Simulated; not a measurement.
# Cl8Ag2Au2, PBE: a self-consistent calculation at fixed positions

Program: an electronic-structure code (development build), plane waves with its own PAW datasets. The cell is a crystal's, with a point defect. It was generated, and needn't be a real material.

## Input

Lengths are in Å, energies in eV and positions fractional. Keys for the starting density, mixing and convergence are left out.

```yaml
crystal:
  lattice:
    - [0.102841, 4.247958, -0.013839]
    - [2.819123, -2.065472, 5.434264]
    - [9.957543, 2.397067, -5.673641]
  atoms:
    - { symbol: Cl, position: [0.298162, 0.109612, 0.169094] }
    - { symbol: Cl, position: [0.801671, 0.381079, 0.315347] }
    - { symbol: Cl, position: [0.702256, 0.856587, 0.848429] }
    - { symbol: Cl, position: [0.181532, 0.609502, 0.648906] }
    - { symbol: Ag, position: [0.183861, 0.291302, 0.922792] }
    - { symbol: Cl, position: [0.285741, 0.180278, 0.576042] }
    - { symbol: Cl, position: [0.773566, 0.652923, 0.080829] }
    - { symbol: Cl, position: [0.728444, 0.817096, 0.414967] }
    - { symbol: Cl, position: [0.773139, 0.219935, 0.731702] }
    - { symbol: Ag, position: [0.262712, 0.72647, 0.239123] }
    - { symbol: Au, position: [0.97652, 0.976314, 0.007907] }
    - { symbol: Au, position: [0.540963, 0.525362, 0.50691] }
kpoints:
  mp_grid: { grid: [5, 3, 2], shift: [0.5, 0.5, 0.5] }
magnetization:
  spin_polarized: false
scf:
  occupations: { method: fermi_dirac }
  lower_state_search: "off"
hamiltonian:
  pseudopotentials: { kind: paw }
  xc: pbe
basis:
  ecutwfc: 420
```

## Result

- Free energy: -50113.8721 eV per cell, -4176.1560 eV per atom (its zero depends on the PAW datasets)
- Energy extrapolated to zero smearing: -50113.7712 eV per cell
- Valence electrons: 132
- k-points at the start of the run: 15
- Spin: not polarised

Electrons near each atom are the smooth valence density's integral over a sphere (radii in Å: Cl 1.28, Ag 1.40, Au 1.40). The spheres may overlap, only waves up to 11 Å⁻¹ are summed, and the values aren't ionic charges.

| Atom | Electrons |
|---|---|
| Cl 1 | 6.13 |
| Cl 2 | 6.16 |
| Cl 3 | 6.14 |
| Cl 4 | 6.32 |
| Ag 5 | 18.13 |
| Cl 6 | 6.19 |
| Cl 7 | 6.35 |
| Cl 8 | 6.40 |
| Cl 9 | 6.04 |
| Ag 10 | 17.87 |
| Au 11 | 18.24 |
| Au 12 | 18.25 |

Long-wave Fourier components of the smooth valence density, as its integral over the cell times exp(-iG·r), in electrons:

| h k l | d, Å | Re | Im |
|---|---|---|---|
| 0 0 1 | 11.397 | 11.4 | -7.98 |
| 0 1 0 | 6.136 | -4.66 | 5.14 |
| 0 0 2 | 5.698 | 18.3 | 1.86 |
| 0 1 -1 | 5.480 | 5.87 | -9.06 |
| 0 1 1 | 5.328 | 52.1 | -7.14 |
| 0 1 -2 | 4.247 | -7.91 | -10.4 |
| 0 1 2 | 4.107 | 9.02 | -10.8 |
| 1 0 1 | 3.997 | 25.1 | -6.60 |
| 1 -1 1 | 3.965 | 0.68 | 21.2 |
| 1 0 0 | 3.950 | 5.50 | -13.1 |
| 1 -1 0 | 3.891 | 27.6 | 8.29 |
| 0 0 3 | 3.799 | -0.30 | 23.9 |
| 1 0 2 | 3.615 | -4.28 | 12.5 |
| 1 -1 2 | 3.613 | 41.0 | 8.08 |

This state isn't known to be the ground state.
